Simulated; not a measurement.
# Cd2F4Ni4, PBE: a self-consistent calculation at fixed positions

Program: an electronic-structure code (development build), plane waves with its own PAW datasets. The cell is a known structure type with other elements put in, at an estimated volume. It was generated, and needn't be a real material.

## Input

Lengths are in Å, energies in eV and positions fractional. Keys for the starting density, mixing and convergence are left out.

```yaml
crystal:
  lattice:
    - [6.389049, 0.0, 0.0]
    - [0.0, 6.389049, 0.0]
    - [0.0, 0.0, 3.219115]
  atoms:
    - { symbol: Cd, position: [0.0, 0.0, 0.0] }
    - { symbol: Cd, position: [0.5, 0.5, 0.0] }
    - { symbol: F, position: [0.17621, 0.67621, 0.5] }
    - { symbol: F, position: [0.32379, 0.17621, 0.5] }
    - { symbol: F, position: [0.82379, 0.32379, 0.5] }
    - { symbol: F, position: [0.67621, 0.82379, 0.5] }
    - { symbol: Ni, position: [0.3815, 0.8815, 0.0] }
    - { symbol: Ni, position: [0.1185, 0.3815, 0.0] }
    - { symbol: Ni, position: [0.6185, 0.1185, 0.0] }
    - { symbol: Ni, position: [0.8815, 0.6185, 0.0] }
kpoints:
  mp_grid: { grid: [3, 3, 6], shift: [0.5, 0.5, 0.0] }
magnetization:
  spin_polarized: false
scf:
  occupations: { method: fermi_dirac }
  lower_state_search: "off"
hamiltonian:
  pseudopotentials: { kind: paw }
  xc: pbe
basis:
  ecutwfc: 420
```

## Result

- Free energy: -43092.1706 eV per cell, -4309.2171 eV per atom (its zero depends on the PAW datasets)
- Energy extrapolated to zero smearing: -43091.9164 eV per cell
- Valence electrons: 140
- k-points at the start of the run: 12
- Spin: not polarised

Electrons near each atom are the smooth valence density's integral over a sphere (radii in Å: Cd 1.40, F 0.96, Ni 1.38). The spheres may overlap, only waves up to 11 Å⁻¹ are summed, and the values aren't ionic charges.

| Atom | Electrons |
|---|---|
| Cd 1 | 18.80 |
| Cd 2 | 18.80 |
| F 3 | 6.60 |
| F 4 | 6.60 |
| F 5 | 6.60 |
| F 6 | 6.60 |
| Ni 7 | 17.40 |
| Ni 8 | 17.40 |
| Ni 9 | 17.40 |
| Ni 10 | 17.40 |

Long-wave Fourier components of the smooth valence density, as its integral over the cell times exp(-iG·r), in electrons:

| h k l | d, Å | Re | Im |
|---|---|---|---|
| 1 1 0 | 4.518 | -6.05 | 0.00 |
| 1 -1 0 | 4.518 | -6.05 | 0.00 |
| 0 0 1 | 3.219 | 61.8 | 0.00 |
| 0 2 0 | 3.195 | 19.1 | 0.00 |
| 2 0 0 | 3.195 | 19.1 | 0.00 |
| 1 2 0 | 2.857 | 20.7 | 0.00 |
| 1 -2 0 | 2.857 | -20.7 | 0.00 |
| 2 1 0 | 2.857 | -20.7 | 0.00 |
| 2 -1 0 | 2.857 | 20.7 | 0.00 |
| 1 1 1 | 2.622 | 0.87 | 0.00 |
| 1 1 -1 | 2.622 | 0.87 | 0.00 |
| 1 -1 1 | 2.622 | 0.87 | 0.00 |
| 1 -1 -1 | 2.622 | 0.87 | 0.00 |
| 0 2 1 | 2.268 | 36.0 | 0.00 |

This state isn't known to be the ground state.
